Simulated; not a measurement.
# Sb4Ho2B4, PBE +U: a self-consistent calculation at fixed positions

Program: an electronic-structure code (development build), plane waves with its own PAW datasets. The cell is a known structure type with other elements put in, at an estimated volume. It was generated, and needn't be a real material.

## Input

Lengths are in Å, energies in eV and positions fractional. Keys for the starting density, mixing and convergence are left out.

```yaml
crystal:
  lattice:
    - [4.25933455, 4.25933455, 0.0]
    - [6.38900182, 2.12966727, -5.11368981]
    - [2.12966727, 6.38900182, -5.11368981]
  atoms:
    - { symbol: Sb, position: [0.25, 0.0, 0.5] }
    - { symbol: Sb, position: [0.75, 0.5, 0.0] }
    - { symbol: Sb, position: [0.25, 0.5, 0.0] }
    - { symbol: Sb, position: [0.75, 0.0, 0.5] }
    - { symbol: Ho, position: [0.0, 0.0, 0.0] }
    - { symbol: Ho, position: [0.5, 0.5, 0.5] }
    - { symbol: B, position: [0.25, 0.125, 0.125] }
    - { symbol: B, position: [0.75, 0.625, 0.625] }
    - { symbol: B, position: [0.25, 0.375, 0.375] }
    - { symbol: B, position: [0.75, 0.875, 0.875] }
kpoints:
  mp_grid: { grid: [5, 4, 4], shift: [0.5, 0.0, 0.0] }
magnetization:
  spin_polarized: true
scf:
  occupations: { method: fermi_dirac }
hamiltonian:
  pseudopotentials: { kind: paw }
  xc: pbe
  hubbard:
    projectors: all-electron-ortho-atomic
    sites: [{ species: Ho, l: f, u: 7.57, j: 0.51 }]
basis:
  ecutwfc: 420
```

## Result

- Free energy: -49192.2547 eV per cell, -4919.2255 eV per atom (its zero depends on the PAW datasets)
- Energy extrapolated to zero smearing: -49192.1892 eV per cell
- Valence electrons: 114
- k-points at the start of the run: 42 (the crystal's symmetry wasn't imposed)
- Spin: collinear
- Total spin moment of the cell: about 6.1 μB

Electrons near each atom are the smooth valence density's integral over a sphere (radii in Å: Sb 1.40, Ho 1.40, B 1.15). The spheres may overlap, only waves up to 11 Å⁻¹ are summed, and the values aren't ionic charges. The spin moments are the program's own, from other spheres that don't overlap.

| Atom | Electrons | Spin moment, μB |
|---|---|---|
| Sb 1 | 13.30 | 0.00 |
| Sb 2 | 13.30 | 0.00 |
| Sb 3 | 13.30 | 0.00 |
| Sb 4 | 13.30 | 0.00 |
| Ho 5 | 19.01 | 3.03 |
| Ho 6 | 19.01 | 3.03 |
| B 7 | 2.48 | 0.00 |
| B 8 | 2.48 | 0.00 |
| B 9 | 2.48 | 0.00 |
| B 10 | 2.48 | 0.00 |

Long-wave Fourier components of the smooth valence density, as its integral over the cell times exp(-iG·r), in electrons:

| h k l | d, Å | Re | Im |
|---|---|---|---|
| 0 1 1 | 5.114 | -13.3 | 0.00 |
| 1 0 1 | 3.932 | 26.4 | 0.00 |
| 1 1 0 | 3.932 | 26.4 | 0.00 |
| 1 1 2 | 3.932 | 26.4 | 0.00 |
| 1 2 1 | 3.932 | 26.4 | 0.00 |
| 0 1 -1 | 3.012 | -2.68 | 0.00 |
| 2 2 2 | 3.012 | -2.70 | 0.00 |
| 1 0 -1 | 2.662 | 28.1 | 0.00 |
| 1 -1 0 | 2.662 | 28.1 | 0.00 |
| 1 2 3 | 2.662 | 28.1 | 0.00 |
| 1 3 2 | 2.662 | 28.1 | 0.00 |
| 2 1 1 | 2.595 | 55.7 | 0.00 |
| 0 0 2 | 2.595 | 55.7 | 0.00 |
| 0 2 0 | 2.595 | 55.7 | 0.00 |

This state isn't known to be the ground state. An open f shell has many self-consistent states, and a run often ends in a higher one.
